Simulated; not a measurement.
# Cu2Ga2S4, r2SCAN: a self-consistent calculation at fixed positions

Program: an electronic-structure code (development build), plane waves with its own PAW datasets. The cell is a slab in vacuum. It was generated, and needn't be a real material.

## Input

Lengths are in Å, energies in eV and positions fractional. Keys for the starting density, mixing and convergence are left out.

```yaml
crystal:
  lattice:
    - [6.576433, 0.0, 0.0]
    - [2.267808, -4.875629, 0.0]
    - [0.0, 0.0, 19.897321]
  atoms:
    - { symbol: Cu, position: [0.018519, 0.995384, 0.014713], spin: 1.0 }
    - { symbol: Cu, position: [0.820298, 0.067692, 0.194517], spin: 1.0 }
    - { symbol: Ga, position: [0.220114, 0.384123, 0.137507] }
    - { symbol: Ga, position: [0.632758, 0.672868, 0.077462] }
    - { symbol: S, position: [0.914688, 0.311669, 0.107521] }
    - { symbol: S, position: [0.517869, 0.978711, 0.162167] }
    - { symbol: S, position: [0.121786, 0.64558, 0.22573] }
    - { symbol: S, position: [0.33361, 0.579374, 0.053071] }
kpoints:
  mp_grid: { grid: [3, 4, 1], shift: [0.0, 0.0, 0.0] }
magnetization:
  spin_polarized: true
scf:
  occupations: { method: fermi_dirac }
hamiltonian:
  pseudopotentials: { kind: paw }
  xc: r2scan
basis:
  ecutwfc: 500
```

## Result

- Free energy: -24466.5588 eV per cell, -3058.3199 eV per atom (its zero depends on the PAW datasets)
- Energy extrapolated to zero smearing: -24466.5256 eV per cell
- Valence electrons: 88
- k-points at the start of the run: 7
- Spin: collinear, with every site's spin moment under 0.01 μB

Electrons near each atom are the smooth valence density's integral over a sphere (radii in Å: Cu 1.40, Ga 1.40, S 1.32). The spheres may overlap, only waves up to 11 Å⁻¹ are summed, and the values aren't ionic charges.

| Atom | Electrons |
|---|---|
| Cu 1 | 18.13 |
| Cu 2 | 18.34 |
| Ga 3 | 12.46 |
| Ga 4 | 12.30 |
| S 5 | 5.51 |
| S 6 | 5.37 |
| S 7 | 5.30 |
| S 8 | 5.39 |

Long-wave Fourier components of the smooth valence density, as its integral over the cell times exp(-iG·r), in electrons:

| h k l | d, Å | Re | Im |
|---|---|---|---|
| 0 0 1 | 19.897 | 59.0 | -51.8 |
| 0 0 2 | 9.949 | 6.66 | -53.3 |
| 0 0 3 | 6.632 | -13.8 | -18.5 |
| 1 0 0 | 5.963 | 19.7 | 6.16 |
| 1 0 1 | 5.712 | 20.5 | -6.67 |
| 1 0 -1 | 5.712 | 6.03 | 9.07 |
| 1 0 2 | 5.115 | 9.31 | -10.3 |
| 1 0 -2 | 5.115 | -0.52 | -4.12 |
| 0 0 4 | 4.974 | 2.38 | 3.57 |
| 1 1 0 | 4.928 | 17.9 | 8.30 |
| 0 1 0 | 4.876 | 15.0 | -1.75 |
| 1 1 1 | 4.783 | 26.8 | -6.64 |
| 1 1 -1 | 4.783 | 1.40 | 0.75 |
| 0 1 1 | 4.736 | 3.98 | -4.57 |

This state isn't known to be the ground state.
